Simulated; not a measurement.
# As4Pa2, PBE with spin-orbit coupling: a self-consistent calculation at fixed positions

Program: an electronic-structure code (development build), plane waves with its own PAW datasets. The cell is strained, with displaced atoms. It was generated, and needn't be a real material.

## Input

Lengths are in Å, energies in eV and positions fractional. Keys for the starting density, mixing and convergence are left out.

```yaml
crystal:
  lattice:
    - [4.06349, -0.0128, -0.039103]
    - [-0.0128, 4.108796, -0.020442]
    - [-0.080088, -0.041868, 8.249113]
  atoms:
    - { symbol: As, position: [0.030552, 0.417283, 0.343452] }
    - { symbol: As, position: [0.501825, 0.991697, 0.672663] }
    - { symbol: As, position: [0.020057, 0.066717, 0.97686] }
    - { symbol: As, position: [0.542955, 0.472817, 0.03338] }
    - { symbol: Pa, position: [0.947644, 0.447617, 0.739406] }
    - { symbol: Pa, position: [0.524571, 0.994362, 0.25546] }
kpoints:
  mp_grid: { grid: [5, 5, 3], shift: [0.0, 0.5, 0.5] }
magnetization:
  noncollinear: true
  spin_orbit: true
scf:
  occupations: { method: cold, width: 0.0229 }
hamiltonian:
  pseudopotentials: { kind: paw_fr }
  xc: pbe
basis:
  ecutwfc: 420
```

## Result

- Free energy: -46881.9341 eV per cell, -7813.6557 eV per atom (its zero depends on the PAW datasets)
- Energy extrapolated to zero smearing: -46881.9340 eV per cell
- Valence electrons: 86
- k-points at the start of the run: 38
- Spin: spinor wavefunctions, with every site's spin moment under 0.01 μB

Electrons near each atom are the smooth valence density's integral over a sphere (radii in Å: As 1.40, Pa 1.40). The spheres may overlap, only waves up to 11 Å⁻¹ are summed, and the values aren't ionic charges.

| Atom | Electrons |
|---|---|
| As 1 | 14.20 |
| As 2 | 14.23 |
| As 3 | 14.30 |
| As 4 | 14.28 |
| Pa 5 | 9.80 |
| Pa 6 | 9.75 |

Long-wave Fourier components of the smooth valence density, as its integral over the cell times exp(-iG·r), in electrons:

| h k l | d, Å | Re | Im |
|---|---|---|---|
| 0 0 1 | 8.248 | 12.2 | -0.17 |
| 0 0 2 | 4.124 | -3.66 | -0.76 |
| 0 1 0 | 4.109 | 1.11 | -14.4 |
| 1 0 0 | 4.063 | -0.20 | 3.01 |
| 0 1 -1 | 3.692 | 2.33 | -13.1 |
| 1 0 -1 | 3.673 | 1.58 | 5.68 |
| 0 1 1 | 3.663 | -3.00 | 6.28 |
| 1 0 1 | 3.617 | -2.82 | -0.76 |
| 0 1 -2 | 2.925 | -8.13 | 6.49 |
| 1 0 -2 | 2.923 | -0.65 | -23.5 |
| 1 -1 0 | 2.898 | -7.58 | 6.55 |
| 0 1 2 | 2.896 | 2.54 | -11.2 |
| 1 1 0 | 2.880 | -8.49 | -11.8 |
| 1 0 2 | 2.867 | 6.05 | 22.7 |

This state isn't known to be the ground state.
